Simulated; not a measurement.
# Cl2O2Co2, HSE06: a self-consistent calculation at fixed positions

Program: an electronic-structure code (development build), plane waves with its own PAW datasets. The cell is a known structure type with other elements put in, then strained and with its atoms displaced. It was generated, and needn't be a real material.

## Input

Lengths are in Å, energies in eV and positions fractional. Keys for the starting density, mixing and convergence are left out.

```yaml
crystal:
  lattice:
    - [3.57301, 0.042681, 0.015978]
    - [0.042681, 3.704424, -0.021427]
    - [0.026695, -0.035798, 5.938866]
  atoms:
    - { symbol: Cl, position: [0.963471, 0.49748, 0.650469] }
    - { symbol: Cl, position: [0.455955, 0.019276, 0.394058] }
    - { symbol: O, position: [0.972324, 0.061962, 0.048898] }
    - { symbol: O, position: [0.500683, 0.543674, 0.988679] }
    - { symbol: Co, position: [0.011849, 0.511196, 0.173831] }
    - { symbol: Co, position: [0.543635, 0.968352, 0.784987] }
kpoints:
  mp_grid: { grid: [3, 3, 2], shift: [0, 0, 0] }
magnetization:
  spin_polarized: false
scf:
  occupations: { method: gaussian, width: 0.011 }
hamiltonian:
  pseudopotentials: { kind: paw }
  xc: hse06
basis:
  ecutwfc: 420
```

## Result

The hybrid ran on the mesh above. Its free energy and density were then corrected to a 5×5×3 mesh, by adding the change that a PBE run showed between the two meshes.

- Free energy: -13536.5261 eV per cell, -2256.0877 eV per atom (its zero depends on the PAW datasets)
- Valence electrons: 60
- k-points at the start of the run: 10
- Spin: not polarised

Electrons near each atom are the smooth valence density's integral over a sphere (radii in Å: Cl 1.28, O 0.95, Co 1.39). The spheres may overlap, only waves up to 11 Å⁻¹ are summed, and the values aren't ionic charges.

| Atom | Electrons |
|---|---|
| Cl 1 | 6.24 |
| Cl 2 | 6.25 |
| O 3 | 5.58 |
| O 4 | 5.53 |
| Co 5 | 16.45 |
| Co 6 | 16.19 |

Long-wave Fourier components of the smooth valence density, as its integral over the cell times exp(-iG·r), in electrons:

| h k l | d, Å | Re | Im |
|---|---|---|---|
| 0 0 1 | 5.938 | 13.3 | 1.21 |
| 0 1 0 | 3.703 | -0.34 | 2.51 |
| 1 0 0 | 3.572 | 0.44 | 3.32 |
| 0 1 -1 | 3.159 | -1.66 | -15.5 |
| 0 1 1 | 3.126 | -6.68 | 17.2 |
| 1 0 1 | 3.074 | -1.63 | -18.2 |
| 1 0 -1 | 3.049 | 8.74 | 20.8 |
| 0 0 2 | 2.969 | -10.5 | -6.66 |
| 1 1 0 | 2.602 | -20.4 | -0.53 |
| 1 -1 0 | 2.541 | -19.4 | 6.88 |
| 1 1 -1 | 2.385 | 2.06 | 2.00 |
| 1 1 1 | 2.382 | 3.36 | -2.53 |
| 1 -1 1 | 2.349 | -2.17 | 3.91 |
| 0 1 -2 | 2.330 | -1.95 | -17.6 |

This state isn't known to be the ground state.
